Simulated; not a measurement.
# BGa, a composed functional: a self-consistent calculation at fixed positions

Program: an electronic-structure code (development build), plane waves with its own PAW datasets. The cell is a crystal's, with a point defect. It was generated, and needn't be a real material.

## Input

Lengths are in Å, energies in eV and positions fractional. Keys for the starting density, mixing and convergence are left out.

```yaml
crystal:
  lattice:
    - [0.015072, 2.260409, 2.378847]
    - [2.368298, 0.060957, 2.332962]
    - [2.348461, 2.194687, 0.080794]
  atoms:
    - { symbol: B, position: [0.24267, 0.249736, 0.256526] }
    - { symbol: Ga, position: [0.997368, 0.990966, 0.004764] }
kpoints:
  mp_grid: { grid: [7, 7, 7], shift: [0.0, 0.0, 0.0] }
magnetization:
  spin_polarized: false
scf:
  occupations: { method: fermi_dirac }
  lower_state_search: "off"
hamiltonian:
  pseudopotentials: { kind: paw }
  xc: { exchange: r2scan, correlation: pbe }
basis:
  ecutwfc: 500
```

## Result

- Free energy: -3943.9723 eV per cell, -1971.9861 eV per atom (its zero depends on the PAW datasets)
- Energy extrapolated to zero smearing: -3943.9548 eV per cell
- Valence electrons: 16
- k-points at the start of the run: 172
- Spin: not polarised

Electrons near each atom are the smooth valence density's integral over a sphere (radii in Å: B 1.15, Ga 1.40). The spheres may overlap, only waves up to 11 Å⁻¹ are summed, and the values aren't ionic charges.

| Atom | Electrons |
|---|---|
| B 1 | 3.06 |
| Ga 2 | 12.87 |

Long-wave Fourier components of the smooth valence density, as its integral over the cell times exp(-iG·r), in electrons:

| h k l | d, Å | Re | Im |
|---|---|---|---|
| 1 1 1 | 2.699 | 8.52 | 1.56 |
| 1 0 0 | 2.678 | 8.54 | -1.03 |
| 0 1 0 | 2.601 | 8.31 | -0.62 |
| 0 0 1 | 2.573 | 8.22 | -1.32 |
| 0 1 1 | 2.351 | 6.97 | 0.27 |
| 1 1 0 | 2.312 | 6.90 | 0.53 |
| 1 0 1 | 2.195 | 6.75 | -0.10 |
| 1 2 1 | 1.661 | 6.00 | 0.58 |
| 2 1 1 | 1.639 | 5.97 | 0.35 |
| 1 0 -1 | 1.636 | 5.93 | 0.29 |
| 1 -1 0 | 1.606 | 5.83 | -0.22 |
| 1 1 2 | 1.602 | 5.83 | 0.06 |
| 0 1 -1 | 1.549 | 5.60 | 0.48 |
| 1 2 2 | 1.419 | 4.99 | 0.39 |

This state isn't known to be the ground state.
